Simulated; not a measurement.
# Cl7N2Tl3, r2SCAN: a self-consistent calculation at fixed positions

Program: an electronic-structure code (development build), plane waves with its own PAW datasets. The cell is a known structure type with other elements put in, at an estimated volume. It was generated, and needn't be a real material.

## Input

Lengths are in Å, energies in eV and positions fractional. Keys for the starting density, mixing and convergence are left out.

```yaml
crystal:
  lattice:
    - [4.993739, 0.0, 0.0]
    - [2.496869, -12.616986, 0.0]
    - [0.0, 0.0, -4.973356]
  atoms:
    - { symbol: Cl, position: [0.0, 0.0, 0.0] }
    - { symbol: "N", position: [0.1027, 0.7946, 0.0] }
    - { symbol: "N", position: [0.8973, 0.2054, 0.0] }
    - { symbol: Cl, position: [0.40004, 0.19992, 0.0] }
    - { symbol: Cl, position: [0.59996, 0.80008, 0.0] }
    - { symbol: Cl, position: [0.1982, 0.6036, 0.0] }
    - { symbol: Cl, position: [0.8018, 0.3964, 0.0] }
    - { symbol: Tl, position: [0.29317, 0.41366, 0.5] }
    - { symbol: Tl, position: [0.70683, 0.58634, 0.5] }
    - { symbol: Tl, position: [0.5, 0.0, 0.5] }
    - { symbol: Cl, position: [0.0998, 0.8004, 0.5] }
    - { symbol: Cl, position: [0.9002, 0.1996, 0.5] }
kpoints:
  mp_grid: { grid: [4, 2, 4], shift: [0.0, 0.0, 0.5] }
magnetization:
  spin_polarized: false
scf:
  occupations: { method: fermi_dirac, width: 0.046 }
  lower_state_search: "off"
hamiltonian:
  pseudopotentials: { kind: paw }
  xc: r2scan
basis:
  ecutwfc: 500
```

## Result

- Free energy: -42726.3407 eV per cell, -3560.5284 eV per atom (its zero depends on the PAW datasets)
- Energy extrapolated to zero smearing: -42726.3079 eV per cell
- Valence electrons: 98
- k-points at the start of the run: 12
- Spin: not polarised

Electrons near each atom are the smooth valence density's integral over a sphere (radii in Å: Cl 1.28, N 1.02, Tl 1.40). The spheres may overlap, only waves up to 11 Å⁻¹ are summed, and the values aren't ionic charges.

| Atom | Electrons |
|---|---|
| Cl 1 | 6.02 |
| N 2 | 4.04 |
| N 3 | 4.04 |
| Cl 4 | 6.00 |
| Cl 5 | 6.00 |
| Cl 6 | 6.07 |
| Cl 7 | 6.07 |
| Tl 8 | 11.08 |
| Tl 9 | 11.08 |
| Tl 10 | 11.07 |
| Cl 11 | 6.01 |
| Cl 12 | 6.01 |

Long-wave Fourier components of the smooth valence density, as its integral over the cell times exp(-iG·r), in electrons:

| h k l | d, Å | Re | Im |
|---|---|---|---|
| 0 1 0 | 12.617 | -1.64 | 0.00 |
| 0 2 0 | 6.309 | 3.29 | 0.00 |
| 0 0 1 | 4.973 | -5.05 | 0.00 |
| 1 0 0 | 4.899 | 0.31 | 0.00 |
| 1 1 0 | 4.899 | 0.31 | 0.00 |
| 0 1 1 | 4.627 | 5.80 | 0.00 |
| 0 1 -1 | 4.627 | 5.80 | 0.00 |
| 1 2 0 | 4.294 | -1.94 | 0.00 |
| 1 -1 0 | 4.294 | -1.94 | 0.00 |
| 0 3 0 | 4.206 | -3.02 | 0.00 |
| 0 2 1 | 3.906 | -15.8 | 0.00 |
| 0 2 -1 | 3.906 | -15.8 | 0.00 |
| 1 -2 0 | 3.550 | -17.8 | 0.00 |
| 1 3 0 | 3.550 | -17.8 | 0.00 |

This state isn't known to be the ground state.
